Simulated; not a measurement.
# Nd2Ru4, PBE: a self-consistent calculation at fixed positions

Program: an electronic-structure code (development build), plane waves with its own PAW datasets. The cell is a known structure type with other elements put in, at an estimated volume. It was generated, and needn't be a real material.

## Input

Lengths are in Å, energies in eV and positions fractional. Keys for the starting density, mixing and convergence are left out.

```yaml
crystal:
  lattice:
    - [0.0, 3.801366, 3.801366]
    - [3.801366, 0.0, 3.801366]
    - [3.801366, 3.801366, 0.0]
  atoms:
    - { symbol: Nd, position: [0.0, 0.0, 0.0] }
    - { symbol: Nd, position: [0.25, 0.25, 0.25] }
    - { symbol: Ru, position: [0.625, 0.625, 0.625] }
    - { symbol: Ru, position: [0.125, 0.625, 0.625] }
    - { symbol: Ru, position: [0.625, 0.625, 0.125] }
    - { symbol: Ru, position: [0.625, 0.125, 0.625] }
kpoints:
  mp_grid: { grid: [4, 4, 4], shift: [0.0, 0.0, 0.0] }
magnetization:
  spin_polarized: false
scf:
  occupations: { method: gaussian, width: 0.0409 }
  lower_state_search: "off"
hamiltonian:
  pseudopotentials: { kind: paw }
  xc: pbe
basis:
  ecutwfc: 420
```

## Result

- Free energy: -38174.8156 eV per cell, -6362.4693 eV per atom (its zero depends on the PAW datasets)
- Energy extrapolated to zero smearing: -38174.7964 eV per cell
- Valence electrons: 92
- k-points at the start of the run: 8
- Spin: not polarised

Electrons near each atom are the smooth valence density's integral over a sphere (radii in Å: Nd 1.40, Ru 1.40). The spheres may overlap, only waves up to 11 Å⁻¹ are summed, and the values aren't ionic charges.

| Atom | Electrons |
|---|---|
| Nd 1 | 11.67 |
| Nd 2 | 11.67 |
| Ru 3 | 15.20 |
| Ru 4 | 15.20 |
| Ru 5 | 15.20 |
| Ru 6 | 15.20 |

Long-wave Fourier components of the smooth valence density, as its integral over the cell times exp(-iG·r), in electrons:

| h k l | d, Å | Re | Im |
|---|---|---|---|
| 0 0 1 | 4.389 | -8.17 | 8.17 |
| 0 1 0 | 4.389 | -8.17 | 8.17 |
| 1 0 0 | 4.389 | -8.17 | 8.17 |
| 1 1 1 | 4.389 | -8.17 | -8.17 |
| 0 1 -1 | 2.688 | 11.0 | 0.00 |
| 1 0 -1 | 2.688 | 11.0 | 0.00 |
| 1 1 2 | 2.688 | 11.0 | 0.00 |
| 1 2 1 | 2.688 | 11.0 | 0.00 |
| 1 -1 0 | 2.688 | 11.0 | 0.00 |
| 2 1 1 | 2.688 | 11.0 | 0.00 |
| 0 1 2 | 2.292 | 14.3 | 14.3 |
| 0 2 1 | 2.292 | 14.3 | 14.3 |
| 1 0 2 | 2.292 | 14.3 | 14.3 |
| 1 1 -1 | 2.292 | 14.3 | -14.3 |

This state isn't known to be the ground state.
